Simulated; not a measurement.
# As2Se2Sn2, r2SCAN: a self-consistent calculation at fixed positions

Program: an electronic-structure code (development build), plane waves with its own PAW datasets. The cell is a known structure type with other elements put in, at an estimated volume. It was generated, and needn't be a real material.

## Input

Lengths are in Å, energies in eV and positions fractional. Keys for the starting density, mixing and convergence are left out.

```yaml
crystal:
  lattice:
    - [4.064907, 0.0, 0.0]
    - [0.0, 4.064907, 0.0]
    - [0.0, 0.0, 8.547435]
  atoms:
    - { symbol: As, position: [0.0, 0.0, 0.0] }
    - { symbol: As, position: [0.5, 0.5, 0.0] }
    - { symbol: Se, position: [0.5, 0.0, 0.6315] }
    - { symbol: Se, position: [0.0, 0.5, 0.3685] }
    - { symbol: Sn, position: [0.5, 0.0, 0.2696] }
    - { symbol: Sn, position: [0.0, 0.5, 0.7304] }
kpoints:
  mp_grid: { grid: [5, 5, 2], shift: [0.5, 0.5, 0.5] }
magnetization:
  spin_polarized: false
scf:
  occupations: { method: fermi_dirac }
  lower_state_search: "off"
hamiltonian:
  pseudopotentials: { kind: paw }
  xc: r2scan
basis:
  ecutwfc: 500
```

## Result

- Free energy: -32762.1948 eV per cell, -5460.3658 eV per atom (its zero depends on the PAW datasets)
- Energy extrapolated to zero smearing: -32762.1374 eV per cell
- Valence electrons: 90
- k-points at the start of the run: 6
- Spin: not polarised

Electrons near each atom are the smooth valence density's integral over a sphere (radii in Å: As 1.40, Se 1.40, Sn 1.40). The spheres may overlap, only waves up to 11 Å⁻¹ are summed, and the values aren't ionic charges.

| Atom | Electrons |
|---|---|
| As 1 | 13.85 |
| As 2 | 13.85 |
| Se 3 | 14.91 |
| Se 4 | 14.91 |
| Sn 5 | 11.99 |
| Sn 6 | 11.99 |

Long-wave Fourier components of the smooth valence density, as its integral over the cell times exp(-iG·r), in electrons:

| h k l | d, Å | Re | Im |
|---|---|---|---|
| 0 0 1 | 8.547 | 4.54 | 0.00 |
| 0 0 2 | 4.274 | 1.98 | 0.00 |
| 0 1 1 | 3.671 | 0.00 | -0.67 |
| 0 1 -1 | 3.671 | 0.00 | 0.67 |
| 1 0 1 | 3.671 | 0.00 | 0.67 |
| 1 0 -1 | 3.671 | 0.00 | -0.67 |
| 0 1 2 | 2.945 | 0.00 | -17.6 |
| 0 1 -2 | 2.945 | 0.00 | 17.6 |
| 1 0 2 | 2.945 | 0.00 | 17.6 |
| 1 0 -2 | 2.945 | 0.00 | -17.6 |
| 1 1 0 | 2.874 | -17.3 | 0.00 |
| 1 -1 0 | 2.874 | -17.3 | 0.00 |
| 0 0 3 | 2.849 | 41.2 | 0.00 |
| 1 1 1 | 2.724 | 34.4 | 0.00 |

This state isn't known to be the ground state.
